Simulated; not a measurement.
# Nd4Tl2, a composed functional: a self-consistent calculation at fixed positions

Program: an electronic-structure code (development build), plane waves with its own PAW datasets. The cell matches entry 1538925 of the Crystallography Open Database, at 0.961 times its volume per atom.

## Input

Lengths are in Å, energies in eV and positions fractional. Keys for the starting density, mixing and convergence are left out.

```yaml
crystal:
  lattice:
    - [5.425107, 0.0, 0.0]
    - [-2.7125535, 4.69828278, 0.0]
    - [0.0, 0.0, 6.74832789]
  atoms:
    - { symbol: Nd, position: [0.3333, 0.6667, 0.75] }
    - { symbol: Nd, position: [0.6666, 0.3333, 0.25] }
    - { symbol: Tl, position: [0.3333, 0.6667, 0.25] }
    - { symbol: Tl, position: [0.6666, 0.3333, 0.75] }
    - { symbol: Nd, position: [0.0, 0.0, 0.0] }
    - { symbol: Nd, position: [0.0, 0.0, 0.5] }
kpoints:
  mp_grid: { grid: [4, 4, 3], shift: [0.0, 0.0, 0.0] }
magnetization:
  spin_polarized: false
scf:
  occupations: { method: fermi_dirac, width: 0.0363 }
  lower_state_search: "off"
hamiltonian:
  pseudopotentials: { kind: paw }
  xc: { exchange: { rpw86: 0.13, rpbe: 0.87 }, correlation: pbe }
basis:
  ecutwfc: 420
```

## Result

- Free energy: -52320.1343 eV per cell, -8720.0224 eV per atom (its zero depends on the PAW datasets)
- Energy extrapolated to zero smearing: -52319.9837 eV per cell
- Valence electrons: 82
- k-points at the start of the run: 14
- Spin: not polarised

Electrons near each atom are the smooth valence density's integral over a sphere (radii in Å: Nd 1.40, Tl 1.40). The spheres may overlap, only waves up to 11 Å⁻¹ are summed, and the values aren't ionic charges.

| Atom | Electrons |
|---|---|
| Nd 1 | 11.60 |
| Nd 2 | 11.60 |
| Tl 3 | 11.46 |
| Tl 4 | 11.46 |
| Nd 5 | 11.59 |
| Nd 6 | 11.59 |

Long-wave Fourier components of the smooth valence density, as its integral over the cell times exp(-iG·r), in electrons:

| h k l | d, Å | Re | Im |
|---|---|---|---|
| 0 1 0 | 4.698 | 0.03 | 0.00 |
| 0 1 1 | 3.856 | 0.39 | 0.00 |
| 0 1 -1 | 3.856 | -0.39 | 0.00 |
| 1 0 1 | 3.856 | -0.39 | 0.00 |
| 1 0 -1 | 3.856 | 0.39 | 0.00 |
| 1 -1 1 | 3.856 | 0.39 | 0.00 |
| 1 -1 -1 | 3.856 | -0.39 | 0.00 |
| 0 0 2 | 3.374 | -15.7 | 0.00 |
| 0 1 2 | 2.741 | 23.4 | 0.00 |
| 0 1 -2 | 2.741 | 23.4 | 0.00 |
| 1 0 2 | 2.741 | 23.4 | 0.00 |
| 1 0 -2 | 2.741 | 23.4 | 0.00 |
| 1 -1 2 | 2.741 | 23.4 | 0.00 |
| 1 -1 -2 | 2.741 | 23.4 | 0.00 |

This state isn't known to be the ground state.
